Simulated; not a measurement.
# As3, a composed functional: a self-consistent calculation at fixed positions

Program: an electronic-structure code (development build), plane waves with its own PAW datasets. The cell is a crystal's, with a point defect. It was generated, and needn't be a real material.

## Input

Lengths are in Å, energies in eV and positions fractional. Keys for the starting density, mixing and convergence are left out.

```yaml
crystal:
  lattice:
    - [-1.923348, 3.309656, 3.511674]
    - [3.945036, -0.003593, 0.061179]
    - [1.917544, 3.186062, -3.397815]
  atoms:
    - { symbol: As, position: [0.027017, 0.057019, 0.982663] }
    - { symbol: As, position: [0.073601, 0.855925, 0.364836] }
    - { symbol: As, position: [0.636161, 0.806525, 0.921462] }
kpoints:
  mp_grid: { grid: [2, 3, 2], shift: [0, 0, 0] }
magnetization:
  spin_polarized: false
scf:
  occupations: { method: methfessel_paxton, width: 0.0102 }
hamiltonian:
  pseudopotentials: { kind: paw }
  xc:
    exchange: pbe
    correlation: pbe
    exx: { coeff: 0.404, omega: 0.318 }
basis:
  ecutwfc: 420
```

## Result

The hybrid ran on the mesh above. Its free energy and density were then corrected to a 4×5×4 mesh, by adding the change that a PBE run showed between the two meshes.

- Free energy: -14565.3853 eV per cell, -4855.1284 eV per atom (its zero depends on the PAW datasets)
- Valence electrons: 45
- k-points at the start of the run: 8
- Spin: not polarised

Electrons near each atom are the smooth valence density's integral over a sphere (radii in Å: As 1.40). The spheres may overlap, only waves up to 11 Å⁻¹ are summed, and the values aren't ionic charges.

| Atom | Electrons |
|---|---|
| As 1 | 15.75 |
| As 2 | 14.91 |
| As 3 | 14.35 |

Long-wave Fourier components of the smooth valence density, as its integral over the cell times exp(-iG·r), in electrons:

| h k l | d, Å | Re | Im |
|---|---|---|---|
| 1 0 0 | 4.834 | 15.4 | 1.75 |
| 0 0 1 | 4.669 | 15.1 | -2.07 |
| 1 0 -1 | 3.482 | 5.32 | 18.2 |
| 0 1 0 | 3.478 | 20.8 | 15.0 |
| 1 -1 -1 | 3.388 | 26.3 | 15.3 |
| 1 -1 0 | 3.374 | 18.0 | 0.92 |
| 0 1 1 | 3.367 | 11.0 | -2.63 |
| 1 0 1 | 3.246 | -9.05 | -0.89 |
| 1 1 0 | 2.476 | 7.45 | -3.59 |
| 0 1 -1 | 2.433 | 5.63 | 1.40 |
| 2 0 0 | 2.417 | 12.0 | -18.1 |
| 2 -1 -1 | 2.414 | 8.08 | 5.40 |
| 1 1 1 | 2.391 | -0.12 | -18.0 |
| 1 -1 -2 | 2.369 | 8.55 | -0.10 |

This state isn't known to be the ground state.
